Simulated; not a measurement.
# BaCr6S8, a composed functional: a self-consistent calculation at fixed positions

Program: an electronic-structure code (development build), plane waves with its own PAW datasets. The cell is a known structure type with other elements put in, at an estimated volume. It was generated, and needn't be a real material.

## Input

Lengths are in Å, energies in eV and positions fractional. Keys for the starting density, mixing and convergence are left out.

```yaml
crystal:
  lattice:
    - [6.422822, 0.0, 0.0]
    - [0.161187, 6.420802, 0.0]
    - [0.161187, 0.157185, 6.418878]
  atoms:
    - { symbol: Ba, position: [0.0, 0.0, 0.0] }
    - { symbol: Cr, position: [0.23479, 0.56589, 0.41741] }
    - { symbol: Cr, position: [0.41741, 0.23479, 0.56589] }
    - { symbol: Cr, position: [0.56589, 0.41741, 0.23479] }
    - { symbol: Cr, position: [0.76521, 0.43411, 0.58259] }
    - { symbol: Cr, position: [0.58259, 0.76521, 0.43411] }
    - { symbol: Cr, position: [0.43411, 0.58259, 0.76521] }
    - { symbol: S, position: [0.1233, 0.3907, 0.7365] }
    - { symbol: S, position: [0.7365, 0.1233, 0.3907] }
    - { symbol: S, position: [0.3907, 0.7365, 0.1233] }
    - { symbol: S, position: [0.8767, 0.6093, 0.2635] }
    - { symbol: S, position: [0.2635, 0.8767, 0.6093] }
    - { symbol: S, position: [0.6093, 0.2635, 0.8767] }
    - { symbol: S, position: [0.2512, 0.2512, 0.2512] }
    - { symbol: S, position: [0.7488, 0.7488, 0.7488] }
kpoints:
  mp_grid: { grid: [3, 3, 3], shift: [0.5, 0.5, 0.5] }
magnetization:
  spin_polarized: false
scf:
  occupations: { method: methfessel_paxton, width: 0.0116 }
  lower_state_search: "off"
hamiltonian:
  pseudopotentials: { kind: paw }
  xc: { exchange: slater, correlation: pbe }
basis:
  ecutwfc: 420
```

## Result

- Free energy: -32339.2213 eV per cell, -2155.9481 eV per atom (its zero depends on the PAW datasets)
- Energy extrapolated to zero smearing: -32339.2211 eV per cell
- Valence electrons: 142
- k-points at the start of the run: 6
- Spin: not polarised

Electrons near each atom are the smooth valence density's integral over a sphere (radii in Å: Ba 1.40, Cr 1.40, S 1.32). The spheres may overlap, only waves up to 11 Å⁻¹ are summed, and the values aren't ionic charges.

| Atom | Electrons |
|---|---|
| Ba 1 | 7.42 |
| Cr 2 | 13.77 |
| Cr 3 | 13.77 |
| Cr 4 | 13.77 |
| Cr 5 | 13.77 |
| Cr 6 | 13.77 |
| Cr 7 | 13.77 |
| S 8 | 5.34 |
| S 9 | 5.34 |
| S 10 | 5.34 |
| S 11 | 5.34 |
| S 12 | 5.34 |
| S 13 | 5.34 |
| S 14 | 5.41 |
| S 15 | 5.41 |

Long-wave Fourier components of the smooth valence density, as its integral over the cell times exp(-iG·r), in electrons:

| h k l | d, Å | Re | Im |
|---|---|---|---|
| 0 1 0 | 6.419 | -36.6 | 0.00 |
| 1 0 0 | 6.419 | -36.6 | 0.00 |
| 0 0 1 | 6.419 | -36.6 | 0.00 |
| 1 1 0 | 4.595 | 17.4 | 0.00 |
| 0 1 1 | 4.595 | 17.4 | 0.00 |
| 1 0 1 | 4.595 | 17.4 | 0.00 |
| 0 1 -1 | 4.484 | 14.4 | 0.00 |
| 1 -1 0 | 4.484 | 14.4 | 0.00 |
| 1 0 -1 | 4.484 | 14.4 | 0.00 |
| 1 1 1 | 3.800 | 17.5 | 0.00 |
| 1 1 -1 | 3.676 | 7.84 | 0.00 |
| 1 -1 1 | 3.676 | 7.84 | 0.00 |
| 1 -1 -1 | 3.676 | 7.84 | 0.00 |
| 0 2 0 | 3.209 | -2.30 | 0.00 |

This state isn't known to be the ground state.
